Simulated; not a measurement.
# Be2Li2W2, r2SCAN: a self-consistent calculation at fixed positions

Program: an electronic-structure code (development build), plane waves with its own PAW datasets. The cell is a known structure type with other elements put in, then strained and with its atoms displaced. It was generated, and needn't be a real material.

## Input

Lengths are in Å, energies in eV and positions fractional. Keys for the starting density, mixing and convergence are left out.

```yaml
crystal:
  lattice:
    - [3.96826, -0.054441, 0.063667]
    - [-2.031277, 3.260726, 0.035851]
    - [0.103286, 0.12679, 6.218598]
  atoms:
    - { symbol: Be, position: [0.317865, 0.68916, 0.007273] }
    - { symbol: Be, position: [0.657955, 0.342611, 0.478693] }
    - { symbol: Li, position: [0.980581, 0.987288, 0.150849] }
    - { symbol: Li, position: [0.977049, 0.982554, 0.66353] }
    - { symbol: W, position: [0.331968, 0.696236, 0.38643] }
    - { symbol: W, position: [0.653911, 0.36078, 0.891857] }
kpoints:
  mp_grid: { grid: [5, 6, 3], shift: [0.0, 0.0, 0.0] }
magnetization:
  spin_polarized: false
scf:
  occupations: { method: gaussian, width: 0.0231 }
  lower_state_search: "off"
hamiltonian:
  pseudopotentials: { kind: paw }
  xc: r2scan
basis:
  ecutwfc: 500
```

## Result

- Free energy: -21384.6723 eV per cell, -3564.1121 eV per atom (its zero depends on the PAW datasets)
- Energy extrapolated to zero smearing: -21384.6714 eV per cell
- Valence electrons: 38
- k-points at the start of the run: 46
- Spin: not polarised

Electrons near each atom are the smooth valence density's integral over a sphere (radii in Å: Be 1.31, Li 1.40, W 1.40). The spheres may overlap, only waves up to 11 Å⁻¹ are summed, and the values aren't ionic charges.

| Atom | Electrons |
|---|---|
| Be 1 | 2.52 |
| Be 2 | 2.51 |
| Li 3 | 3.36 |
| Li 4 | 3.30 |
| W 5 | 12.32 |
| W 6 | 12.24 |

Long-wave Fourier components of the smooth valence density, as its integral over the cell times exp(-iG·r), in electrons:

| h k l | d, Å | Re | Im |
|---|---|---|---|
| 0 0 1 | 6.212 | 0.45 | -0.49 |
| 1 -1 0 | 3.425 | -4.60 | -1.77 |
| 1 0 0 | 3.336 | -5.42 | 0.07 |
| 0 1 0 | 3.230 | -4.38 | 1.88 |
| 0 0 2 | 3.106 | 2.61 | 11.5 |
| 1 -1 1 | 3.008 | 10.0 | -6.46 |
| 1 0 1 | 3.002 | -8.18 | 8.18 |
| 1 -1 -1 | 2.991 | -5.86 | -10.5 |
| 0 1 1 | 2.917 | 6.09 | -9.34 |
| 1 0 -1 | 2.880 | 7.22 | 8.05 |
| 0 1 -1 | 2.818 | -8.73 | -6.76 |
| 1 0 2 | 2.332 | -1.88 | -8.24 |
| 1 -1 2 | 2.308 | -1.12 | -8.20 |
| 1 -1 -2 | 2.293 | -3.47 | 6.94 |

This state isn't known to be the ground state.
